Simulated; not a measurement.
# Li3CeK2, a composed functional: a self-consistent calculation at fixed positions

Program: an electronic-structure code (development build), plane waves with its own PAW datasets. The cell is a known structure type with other elements put in, at an estimated volume. It was generated, and needn't be a real material.

## Input

Lengths are in Å, energies in eV and positions fractional. Keys for the starting density, mixing and convergence are left out.

```yaml
crystal:
  lattice:
    - [2.391791, 4.142701, 0.0]
    - [-2.391791, 4.142701, 0.0]
    - [0.0, 0.0, 7.644736]
  atoms:
    - { symbol: Li, position: [0.3333, 0.3334, 0.647] }
    - { symbol: Li, position: [0.6667, 0.6666, 0.353] }
    - { symbol: Li, position: [0.0, 0.0, 0.5] }
    - { symbol: Ce, position: [0.0, 0.0, 0.0] }
    - { symbol: K, position: [0.3333, 0.3334, 0.25328] }
    - { symbol: K, position: [0.6667, 0.6666, 0.74672] }
kpoints:
  mp_grid: { grid: [4, 4, 3], shift: [0.0, 0.0, 0.0] }
magnetization:
  spin_polarized: false
scf:
  occupations: { method: fermi_dirac, width: 0.0335 }
  lower_state_search: "off"
hamiltonian:
  pseudopotentials: { kind: paw }
  xc: { exchange: { rpw86: 0.57, pbe: 0.43 }, correlation: lyp }
basis:
  ecutwfc: 420
```

## Result

- Free energy: -10312.8770 eV per cell, -1718.8128 eV per atom (its zero depends on the PAW datasets)
- Energy extrapolated to zero smearing: -10312.8473 eV per cell
- Valence electrons: 39
- k-points at the start of the run: 17
- Spin: not polarised

Electrons near each atom are the smooth valence density's integral over a sphere (radii in Å: Li 1.40, Ce 1.40, K 1.40). The spheres may overlap, only waves up to 11 Å⁻¹ are summed, and the values aren't ionic charges.

| Atom | Electrons |
|---|---|
| Li 1 | 2.59 |
| Li 2 | 2.59 |
| Li 3 | 2.63 |
| Ce 4 | 9.32 |
| K 5 | 7.98 |
| K 6 | 7.98 |

Long-wave Fourier components of the smooth valence density, as its integral over the cell times exp(-iG·r), in electrons:

| h k l | d, Å | Re | Im |
|---|---|---|---|
| 0 0 1 | 7.645 | 3.82 | 0.00 |
| 0 1 0 | 4.143 | 0.62 | 0.00 |
| 1 0 0 | 4.143 | 0.63 | 0.00 |
| 1 1 0 | 4.143 | 0.63 | 0.00 |
| 0 0 2 | 3.822 | -4.68 | 0.00 |
| 0 1 1 | 3.642 | -1.98 | 0.00 |
| 0 1 -1 | 3.642 | 12.4 | 0.00 |
| 1 0 1 | 3.642 | -1.99 | 0.00 |
| 1 0 -1 | 3.642 | 12.4 | 0.00 |
| 1 1 1 | 3.642 | 12.4 | 0.00 |
| 1 1 -1 | 3.642 | -1.99 | 0.00 |
| 0 1 2 | 2.809 | 8.52 | 0.00 |
| 0 1 -2 | 2.809 | 13.4 | 0.00 |
| 1 0 2 | 2.809 | 8.51 | 0.00 |

This state isn't known to be the ground state.
